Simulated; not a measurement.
# Ag2Hg2As2S6, r2SCAN: a self-consistent calculation at fixed positions

Program: an electronic-structure code (development build), plane waves with its own PAW datasets. The cell is strained, with displaced atoms. It was generated, and needn't be a real material.

## Input

Lengths are in Å, energies in eV and positions fractional. Keys for the starting density, mixing and convergence are left out.

```yaml
crystal:
  lattice:
    - [-8.071691, -0.003982, 0.046403]
    - [-1.495118, -5.867298, 3.134857]
    - [-1.489306, 5.818893, 3.046736]
  atoms:
    - { symbol: Ag, position: [0.756685, 0.993355, 0.028998] }
    - { symbol: Ag, position: [0.25412, 0.015634, 0.971627] }
    - { symbol: Hg, position: [0.212162, 0.707877, 0.33528] }
    - { symbol: Hg, position: [0.700228, 0.34788, 0.723376] }
    - { symbol: As, position: [0.711703, 0.660176, 0.371303] }
    - { symbol: As, position: [0.204655, 0.384286, 0.685403] }
    - { symbol: S, position: [0.594471, 0.4177, 0.452955] }
    - { symbol: S, position: [0.078541, 0.4386, 0.421917] }
    - { symbol: S, position: [0.028687, 0.201639, 0.765585] }
    - { symbol: S, position: [0.521183, 0.751075, 0.183388] }
    - { symbol: S, position: [0.570271, 0.027541, 0.769071] }
    - { symbol: S, position: [0.078826, 0.789209, 0.031129] }
kpoints:
  mp_grid: { grid: [3, 4, 4], shift: [0.5, 0.0, 0.5] }
magnetization:
  spin_polarized: false
scf:
  occupations: { method: fermi_dirac }
  lower_state_search: "off"
hamiltonian:
  pseudopotentials: { kind: paw }
  xc: r2scan
basis:
  ecutwfc: 500
```

## Result

- Free energy: -58029.3540 eV per cell, -4835.7795 eV per atom (its zero depends on the PAW datasets)
- Energy extrapolated to zero smearing: -58029.3538 eV per cell
- Valence electrons: 144
- k-points at the start of the run: 24
- Spin: not polarised

Electrons near each atom are the smooth valence density's integral over a sphere (radii in Å: Ag 1.40, Hg 1.40, As 1.40, S 1.32). The spheres may overlap, only waves up to 11 Å⁻¹ are summed, and the values aren't ionic charges.

| Atom | Electrons |
|---|---|
| Ag 1 | 17.90 |
| Ag 2 | 17.97 |
| Hg 3 | 18.47 |
| Hg 4 | 18.54 |
| As 5 | 13.94 |
| As 6 | 14.01 |
| S 7 | 5.37 |
| S 8 | 5.23 |
| S 9 | 5.29 |
| S 10 | 5.24 |
| S 11 | 5.27 |
| S 12 | 5.32 |

Long-wave Fourier components of the smooth valence density, as the integral over the cell of the density times exp(-iG·r), in electrons:

| h k l | d, Å | Re | Im |
|---|---|---|---|
| 1 0 0 | 7.249 | -0.33 | -0.29 |
| 0 1 -1 | 5.843 | 1.62 | -0.69 |
| 1 1 0 | 5.530 | 8.53 | -2.17 |
| 0 1 0 | 5.486 | 1.01 | 3.78 |
| 1 0 1 | 5.483 | -3.16 | -0.62 |
| 0 0 1 | 5.418 | 5.95 | 5.15 |
| 1 -1 1 | 4.562 | 5.88 | -1.75 |
| 1 1 -1 | 4.536 | -3.11 | 4.45 |
| 2 1 0 | 3.773 | -6.17 | 13.8 |
| 2 0 1 | 3.765 | -3.51 | 13.4 |
| 1 -1 0 | 3.732 | -8.39 | -1.10 |
| 1 0 -1 | 3.703 | 5.21 | 0.47 |
| 2 0 0 | 3.624 | -58.1 | -37.4 |
| 1 1 1 | 3.431 | 2.98 | -1.03 |

This state isn't known to be the ground state.
